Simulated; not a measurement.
# TeS2, PBE: a self-consistent calculation at fixed positions

Program: an electronic-structure code (development build), plane waves with its own PAW datasets. The cell is disordered. It was generated, and needn't be a real material.

## Input

Lengths are in Å, energies in eV and positions fractional. Keys for the starting density, mixing and convergence are left out.

```yaml
crystal:
  lattice:
    - [4.129964, -0.186641, 0.988731]
    - [-0.49982, 6.295654, 0.149984]
    - [-0.828656, -0.616276, 6.169754]
  atoms:
    - { symbol: Te, position: [0.812214, 0.059873, 0.629911] }
    - { symbol: S, position: [0.224479, 0.594567, 0.805766] }
    - { symbol: S, position: [0.625451, 0.470749, 0.24889] }
kpoints:
  mp_grid: { grid: [4, 3, 3], shift: [0.5, 0.0, 0.0] }
magnetization:
  spin_polarized: false
scf:
  occupations: { method: fermi_dirac }
  lower_state_search: "off"
hamiltonian:
  pseudopotentials: { kind: paw }
  xc: pbe
basis:
  ecutwfc: 420
```

## Result

- Free energy: -8777.3309 eV per cell, -2925.7770 eV per atom (its zero depends on the PAW datasets)
- Energy extrapolated to zero smearing: -8777.1848 eV per cell
- Valence electrons: 28
- k-points at the start of the run: 18
- Spin: not polarised

Electrons near each atom are the smooth valence density's integral over a sphere (radii in Å: Te 1.40, S 1.32). The spheres may overlap, only waves up to 11 Å⁻¹ are summed, and the values aren't ionic charges.

| Atom | Electrons |
|---|---|
| Te 1 | 13.66 |
| S 2 | 4.68 |
| S 3 | 4.68 |

Long-wave Fourier components of the smooth valence density, as its integral over the cell times exp(-iG·r), in electrons:

| h k l | d, Å | Re | Im |
|---|---|---|---|
| 0 1 0 | 6.266 | 3.82 | -3.17 |
| 0 0 1 | 6.212 | -7.61 | 9.61 |
| 0 1 -1 | 4.533 | -9.25 | -5.22 |
| 0 1 1 | 4.300 | -8.23 | 12.5 |
| 1 0 0 | 4.202 | 2.37 | 9.72 |
| 1 -1 0 | 3.681 | -0.25 | 10.4 |
| 1 0 1 | 3.651 | -4.49 | -2.11 |
| 1 -1 1 | 3.343 | -12.6 | -9.63 |
| 1 0 -1 | 3.332 | -0.49 | -12.6 |
| 1 1 0 | 3.326 | 10.6 | 8.25 |
| 0 2 0 | 3.133 | 10.4 | -8.09 |
| 0 0 2 | 3.106 | -5.24 | -7.84 |
| 1 -1 -1 | 3.015 | 9.83 | -2.87 |
| 1 1 1 | 2.995 | -12.4 | -0.18 |

This state isn't known to be the ground state.
